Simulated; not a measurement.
# LiLa2, r2SCAN: a self-consistent calculation at fixed positions

Program: an electronic-structure code (development build), plane waves with its own PAW datasets. The system is an isolated atom, molecule or cluster in a periodic box.

## Input

Lengths are in Å, energies in eV and positions fractional. Keys for the starting density, mixing and convergence are left out.

```yaml
crystal:
  lattice:
    - [10.207276, 0.0, 0.0]
    - [0.0, 10.742086, 0.0]
    - [0.0, 0.0, 11.688957]
  atoms:
    - { symbol: Li, position: [0.408679534, 0.388332836, 0.534406693] }
    - { symbol: La, position: [0.43584857, 0.611667164, 0.356875682] }
    - { symbol: La, position: [0.591320466, 0.598336584, 0.643124318] }
kpoints:
  mp_grid: { grid: [1, 1, 1], shift: [0.0, 0.0, 0.0] }
magnetization:
  spin_polarized: false
scf:
  occupations: { method: fermi_dirac }
  lower_state_search: "off"
hamiltonian:
  pseudopotentials: { kind: paw }
  xc: r2scan
basis:
  ecutwfc: 500
```

## Result

- Free energy: -12726.9238 eV per cell, -4242.3079 eV per atom (its zero depends on the PAW datasets)
- Energy extrapolated to zero smearing: -12726.7496 eV per cell
- Valence electrons: 25
- k-points at the start of the run: 1
- Spin: not polarised

Electrons near each atom are the smooth valence density's integral over a sphere (radii in Å: Li 1.40, La 1.40). The spheres may overlap, only waves up to 11 Å⁻¹ are summed, and the values aren't ionic charges.

| Atom | Electrons |
|---|---|
| Li 1 | 2.41 |
| La 2 | 8.13 |
| La 3 | 8.13 |

Long-wave Fourier components of the smooth valence density, as its integral over the cell times exp(-iG·r), in electrons:

| h k l | d, Å | Re | Im |
|---|---|---|---|
| 0 0 1 | 11.689 | -15.4 | 0.59 |
| 0 1 0 | 10.742 | -17.9 | 10.3 |
| 1 0 0 | 10.207 | -19.7 | -0.02 |
| 0 1 1 | 7.909 | 12.0 | -6.25 |
| 0 1 -1 | 7.909 | 10.4 | -4.60 |
| 1 0 1 | 7.689 | 6.15 | 0.56 |
| 1 0 -1 | 7.689 | 18.5 | 0.43 |
| 1 1 0 | 7.399 | 12.8 | -8.27 |
| 1 -1 0 | 7.399 | 15.6 | 8.12 |
| 1 1 1 | 6.252 | -4.40 | 0.61 |
| 1 1 -1 | 6.252 | -11.4 | 7.47 |
| 1 -1 1 | 6.252 | -4.60 | -0.70 |
| 1 -1 -1 | 6.252 | -15.5 | -8.72 |
| 0 0 2 | 5.845 | -0.86 | -0.95 |

This state isn't known to be the ground state.
